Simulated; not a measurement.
# N4W4, PBEsol: a self-consistent calculation at fixed positions

Program: an electronic-structure code (development build), plane waves with its own PAW datasets. The cell is strained, with displaced atoms. It was generated, and needn't be a real material.

## Input

Lengths are in Å, energies in eV and positions fractional. Keys for the starting density, mixing and convergence are left out.

```yaml
crystal:
  lattice:
    - [4.071479, -0.056423, -0.047364]
    - [-0.056423, 4.009062, -0.032207]
    - [-0.047364, -0.032207, 4.094619]
  atoms:
    - { symbol: "N", position: [0.512805, 0.004453, 0.99969] }
    - { symbol: "N", position: [0.988902, 0.98656, 0.514801] }
    - { symbol: "N", position: [0.01794, 0.47203, 0.991985] }
    - { symbol: "N", position: [0.496175, 0.480548, 0.504382] }
    - { symbol: W, position: [0.981384, 0.998822, 0.005798] }
    - { symbol: W, position: [0.982648, 0.493303, 0.525278] }
    - { symbol: W, position: [0.496732, 0.519721, 0.00568] }
    - { symbol: W, position: [0.498068, 0.974145, 0.505431] }
kpoints:
  mp_grid: { grid: [5, 5, 5], shift: [0.0, 0.0, 0.0] }
magnetization:
  spin_polarized: false
scf:
  occupations: { method: fermi_dirac, width: 0.0154 }
  lower_state_search: "off"
hamiltonian:
  pseudopotentials: { kind: paw }
  xc: pbesol
basis:
  ecutwfc: 420
```

## Result

- Free energy: -42535.1098 eV per cell, -5316.8887 eV per atom (its zero depends on the PAW datasets)
- Energy extrapolated to zero smearing: -42535.1078 eV per cell
- Valence electrons: 76
- k-points at the start of the run: 63
- Spin: not polarised

Electrons near each atom are the smooth valence density's integral over a sphere (radii in Å: N 1.02, W 1.40). The spheres may overlap, only waves up to 11 Å⁻¹ are summed, and the values aren't ionic charges.

| Atom | Electrons |
|---|---|
| N 1 | 5.60 |
| N 2 | 5.57 |
| N 3 | 5.62 |
| N 4 | 5.56 |
| W 5 | 14.00 |
| W 6 | 13.96 |
| W 7 | 13.93 |
| W 8 | 13.91 |

Long-wave Fourier components of the smooth valence density, as the integral over the cell of the density times exp(-iG·r), in electrons:

| h k l | d, Å | Re | Im |
|---|---|---|---|
| 0 0 1 | 4.093 | 0.14 | 1.87 |
| 1 0 0 | 4.069 | -0.16 | 1.96 |
| 0 1 0 | 4.008 | 0.03 | 1.50 |
| 1 0 -1 | 2.921 | 0.20 | -1.53 |
| 1 -1 0 | 2.897 | 0.10 | 3.19 |
| 0 1 -1 | 2.887 | 0.05 | 0.39 |
| 1 0 1 | 2.853 | -0.02 | 1.01 |
| 0 1 1 | 2.840 | 0.16 | -1.29 |
| 1 1 0 | 2.816 | 0.04 | -1.02 |
| 1 -1 -1 | 2.370 | 10.6 | 3.44 |
| 1 -1 1 | 2.359 | 10.6 | 0.94 |
| 1 1 -1 | 2.351 | 10.3 | 2.39 |
| 1 1 1 | 2.291 | 9.89 | -0.08 |
| 0 0 2 | 2.047 | 25.0 | -2.46 |

This state isn't known to be the ground state.
